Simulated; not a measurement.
# OPa, r2SCAN: a self-consistent calculation at fixed positions

Program: an electronic-structure code (development build), plane waves with its own PAW datasets. The cell is strained, with displaced atoms. It was generated, and needn't be a real material.

## Input

Lengths are in Å, energies in eV and positions fractional. Keys for the starting density, mixing and convergence are left out.

```yaml
crystal:
  lattice:
    - [-0.024875, 2.496625, 2.409086]
    - [2.477525, -0.041289, 2.4255]
    - [2.424615, 2.460129, 0.011621]
  atoms:
    - { symbol: O, position: [0.586585, 0.47172, 0.462376] }
    - { symbol: Pa, position: [0.038006, 0.008512, 0.964513] }
kpoints:
  mp_grid: { grid: [6, 6, 6], shift: [0.5, 0.5, 0.5] }
magnetization:
  spin_polarized: false
scf:
  occupations: { method: fermi_dirac }
  lower_state_search: "off"
hamiltonian:
  pseudopotentials: { kind: paw }
  xc: r2scan
basis:
  ecutwfc: 500
```

## Result

- Free energy: -14228.6501 eV per cell, -7114.3250 eV per atom (its zero depends on the PAW datasets)
- Energy extrapolated to zero smearing: -14228.5994 eV per cell
- Valence electrons: 19
- k-points at the start of the run: 108
- Spin: not polarised

Electrons near each atom are the smooth valence density's integral over a sphere (radii in Å: O 0.95, Pa 1.40). The spheres may overlap, only waves up to 11 Å⁻¹ are summed, and the values aren't ionic charges.

| Atom | Electrons |
|---|---|
| O 1 | 5.78 |
| Pa 2 | 9.93 |

Long-wave Fourier components of the smooth valence density, as the integral over the cell of the density times exp(-iG·r), in electrons:

| h k l | d, Å | Re | Im |
|---|---|---|---|
| 0 1 0 | 2.879 | 0.14 | -0.99 |
| 1 0 0 | 2.853 | 0.52 | 1.20 |
| 1 1 1 | 2.817 | -0.04 | 0.26 |
| 0 0 1 | 2.799 | -0.09 | -0.08 |
| 1 0 1 | 2.498 | 6.86 | -1.21 |
| 0 1 1 | 2.462 | 6.49 | 2.04 |
| 1 1 0 | 2.411 | 6.23 | -2.16 |
| 1 -1 0 | 1.782 | 2.89 | -1.93 |
| 0 1 -1 | 1.736 | 3.29 | -0.36 |
| 2 1 1 | 1.734 | 2.72 | -1.82 |
| 1 2 1 | 1.733 | 3.30 | 0.03 |
| 1 1 2 | 1.727 | 3.26 | 0.39 |
| 1 0 -1 | 1.713 | 2.41 | -2.07 |
| 1 -1 1 | 1.515 | -1.39 | 0.88 |

This state isn't known to be the ground state.
